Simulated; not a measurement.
# VCl2Ca2O2, r2SCAN +U: a self-consistent calculation at fixed positions

Program: an electronic-structure code (development build), plane waves with its own PAW datasets. The cell is a known structure type with other elements put in, at an estimated volume. It was generated, and needn't be a real material.

## Input

Lengths are in Å, energies in eV and positions fractional. Keys for the starting density, mixing and convergence are left out.

```yaml
crystal:
  lattice:
    - [0.0, 3.83301079, 0.0]
    - [3.83301079, 0.0, 0.0]
    - [1.91650539, 1.91650539, -7.44806084]
  atoms:
    - { symbol: V, position: [0.5, 0.5, 0.0] }
    - { symbol: Cl, position: [0.31738, 0.31738, 0.36524] }
    - { symbol: Cl, position: [0.68262, 0.68262, 0.63476] }
    - { symbol: Ca, position: [0.10434, 0.10434, 0.79132] }
    - { symbol: Ca, position: [0.89566, 0.89566, 0.20868] }
    - { symbol: O, position: [0.5, 0.0, 0.0] }
    - { symbol: O, position: [0.0, 0.5, 0.0] }
kpoints:
  mp_grid: { grid: [5, 5, 3], shift: [0.0, 0.0, 0.0] }
magnetization:
  spin_polarized: true
scf:
  occupations: { method: fermi_dirac }
hamiltonian:
  pseudopotentials: { kind: paw }
  xc: r2scan
  hubbard:
    projectors: all-electron-ortho-atomic
    sites: [{ species: V, l: d, u_eff: 2.84 }]
basis:
  ecutwfc: 500
```

## Result

- Free energy: -9875.8463 eV per cell, -1410.8352 eV per atom (its zero depends on the PAW datasets)
- Energy extrapolated to zero smearing: -9875.8437 eV per cell
- Valence electrons: 59
- k-points at the start of the run: 24
- Spin: collinear
- Total spin moment of the cell: about 3.0 μB

Electrons near each atom are the smooth valence density's integral over a sphere (radii in Å: V 1.40, Cl 1.28, Ca 1.40, O 0.95). The spheres may overlap, only waves up to 11 Å⁻¹ are summed, and the values aren't ionic charges. The spin moments are the program's own, from other spheres that don't overlap.

| Atom | Electrons | Spin moment, μB |
|---|---|---|
| V 1 | 13.22 | 1.98 |
| Cl 2 | 6.29 | 0.01 |
| Cl 3 | 6.29 | 0.01 |
| Ca 4 | 8.50 | 0.03 |
| Ca 5 | 8.50 | 0.03 |
| O 6 | 5.86 | 0.06 |
| O 7 | 5.86 | 0.06 |

Eigenvalues of the Hubbard occupation matrices (spin up; spin down):

- V 1 3d: 0.11 0.22 0.96 0.97 0.97; 0.06 0.06 0.08 0.10 0.20

Long-wave Fourier components of the smooth valence density, as its integral over the cell times exp(-iG·r), in electrons:

| h k l | d, Å | Re | Im |
|---|---|---|---|
| 0 0 1 | 7.448 | 19.8 | 0.00 |
| 0 0 2 | 3.724 | 7.47 | 0.00 |
| 0 1 0 | 3.712 | -2.83 | 0.00 |
| 0 1 1 | 3.712 | -2.83 | 0.00 |
| 1 0 0 | 3.712 | -2.83 | 0.00 |
| 1 0 1 | 3.712 | -2.83 | 0.00 |
| 0 1 2 | 3.034 | -5.93 | 0.00 |
| 0 1 -1 | 3.034 | -5.93 | 0.00 |
| 1 0 2 | 3.034 | -5.93 | 0.00 |
| 1 0 -1 | 3.034 | -5.93 | 0.00 |
| 1 1 1 | 2.710 | 15.5 | 0.00 |
| 1 -1 0 | 2.710 | 15.5 | 0.00 |
| 1 1 0 | 2.547 | -1.75 | 0.00 |
| 1 1 2 | 2.547 | -1.75 | 0.00 |

This state isn't known to be the ground state.
